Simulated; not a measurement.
# Fe4C4O12, PBE +U: a self-consistent calculation at fixed positions

Program: an electronic-structure code (development build), plane waves with its own PAW datasets. The cell matches entry 5000036 of the Crystallography Open Database, at 1.039 times its volume per atom.

## Input

Lengths are in Å, energies in eV and positions fractional. Keys for the starting density, mixing and convergence are left out.

```yaml
crystal:
  lattice:
    - [2.37580323, 1.37167239, 5.1920993]
    - [-2.37580323, 1.37167239, 5.1920993]
    - [0.0, -5.48668958, 10.38419859]
  atoms:
    - { symbol: Fe, position: [0.0, 0.0, 0.0], spin: 4.0 }
    - { symbol: Fe, position: [0.0, 0.0, 0.5], spin: 4.0 }
    - { symbol: Fe, position: [0.5, 0.5, 0.25], spin: -4.0 }
    - { symbol: Fe, position: [0.5, 0.5, 0.75], spin: -4.0 }
    - { symbol: C, position: [0.25, 0.25, 0.125] }
    - { symbol: C, position: [0.25, 0.25, 0.625] }
    - { symbol: C, position: [0.75, 0.75, 0.375] }
    - { symbol: C, position: [0.75, 0.75, 0.875] }
    - { symbol: O, position: [0.52427, 0.97573, 0.125] }
    - { symbol: O, position: [0.52427, 0.97573, 0.625] }
    - { symbol: O, position: [0.25, 0.52427, 0.487865] }
    - { symbol: O, position: [0.25, 0.52427, 0.987865] }
    - { symbol: O, position: [0.97573, 0.25, 0.262135] }
    - { symbol: O, position: [0.97573, 0.25, 0.762135] }
    - { symbol: O, position: [0.47573, 0.02427, 0.375] }
    - { symbol: O, position: [0.47573, 0.02427, 0.875] }
    - { symbol: O, position: [0.75, 0.47573, 0.012135] }
    - { symbol: O, position: [0.75, 0.47573, 0.512135] }
    - { symbol: O, position: [0.02427, 0.75, 0.237865] }
    - { symbol: O, position: [0.02427, 0.75, 0.737865] }
kpoints:
  mp_grid: { grid: [5, 5, 3], shift: [0.0, 0.0, 0.0] }
magnetization:
  spin_polarized: true
scf:
  occupations: { method: fermi_dirac, width: 0.0281 }
hamiltonian:
  pseudopotentials: { kind: paw }
  xc: pbe
  hubbard: { projectors: atomic, sites: [{ species: Fe, l: d, u_eff: 2.34 }] }
basis:
  ecutwfc: 420
```

## Result

- Free energy: -25726.5967 eV per cell, -1286.3298 eV per atom (its zero depends on the PAW datasets)
- Energy extrapolated to zero smearing: -25726.5967 eV per cell
- Valence electrons: 152
- k-points at the start of the run: 38
- Spin: collinear
- Total spin moment of the cell: about 0.0 μB

Electrons near each atom are the smooth valence density's integral over a sphere (radii in Å: Fe 1.40, C 1.06, O 0.95). The spheres may overlap, only waves up to 11 Å⁻¹ are summed, and the values aren't ionic charges. The spin moments are the program's own, from other spheres that don't overlap.

| Atom | Electrons | Spin moment, μB |
|---|---|---|
| Fe 1 | 15.16 | 3.46 |
| Fe 2 | 15.16 | 3.46 |
| Fe 3 | 15.16 | -3.46 |
| Fe 4 | 15.16 | -3.46 |
| C 5 | 5.76 | 0.00 |
| C 6 | 5.76 | 0.00 |
| C 7 | 5.76 | 0.00 |
| C 8 | 5.76 | 0.00 |
| O 9 | 5.94 | 0.00 |
| O 10 | 5.94 | 0.00 |
| O 11 | 5.94 | 0.00 |
| O 12 | 5.94 | 0.00 |
| O 13 | 5.94 | 0.00 |
| O 14 | 5.94 | 0.00 |
| O 15 | 5.94 | 0.00 |
| O 16 | 5.94 | 0.00 |
| O 17 | 5.94 | 0.00 |
| O 18 | 5.94 | 0.00 |
| O 19 | 5.94 | 0.00 |
| O 20 | 5.94 | 0.00 |

Long-wave Fourier components of the smooth valence density, as its integral over the cell times exp(-iG·r), in electrons:

| h k l | d, Å | Re | Im |
|---|---|---|---|
| 1 0 0 | 3.978 | 0.05 | 0.00 |
| 0 1 0 | 3.978 | -0.05 | 0.00 |
| 1 1 0 | 3.638 | 26.0 | 0.00 |
| 1 0 2 | 3.638 | 26.2 | 0.00 |
| 0 1 2 | 3.638 | 26.2 | 0.00 |
| 1 1 4 | 2.828 | 63.1 | 0.00 |
| 2 1 2 | 2.828 | 63.1 | 0.00 |
| 1 2 2 | 2.828 | 63.1 | 0.00 |
| 2 2 4 | 2.596 | -13.3 | 0.00 |
| 2 1 4 | 2.484 | 0.34 | 0.00 |
| 1 2 4 | 2.484 | -0.34 | 0.00 |
| 0 1 -2 | 2.376 | 26.0 | 0.00 |
| 1 0 -2 | 2.376 | 26.0 | 0.00 |
| 1 -1 0 | 2.376 | 26.1 | 0.00 |

This state isn't known to be the ground state.
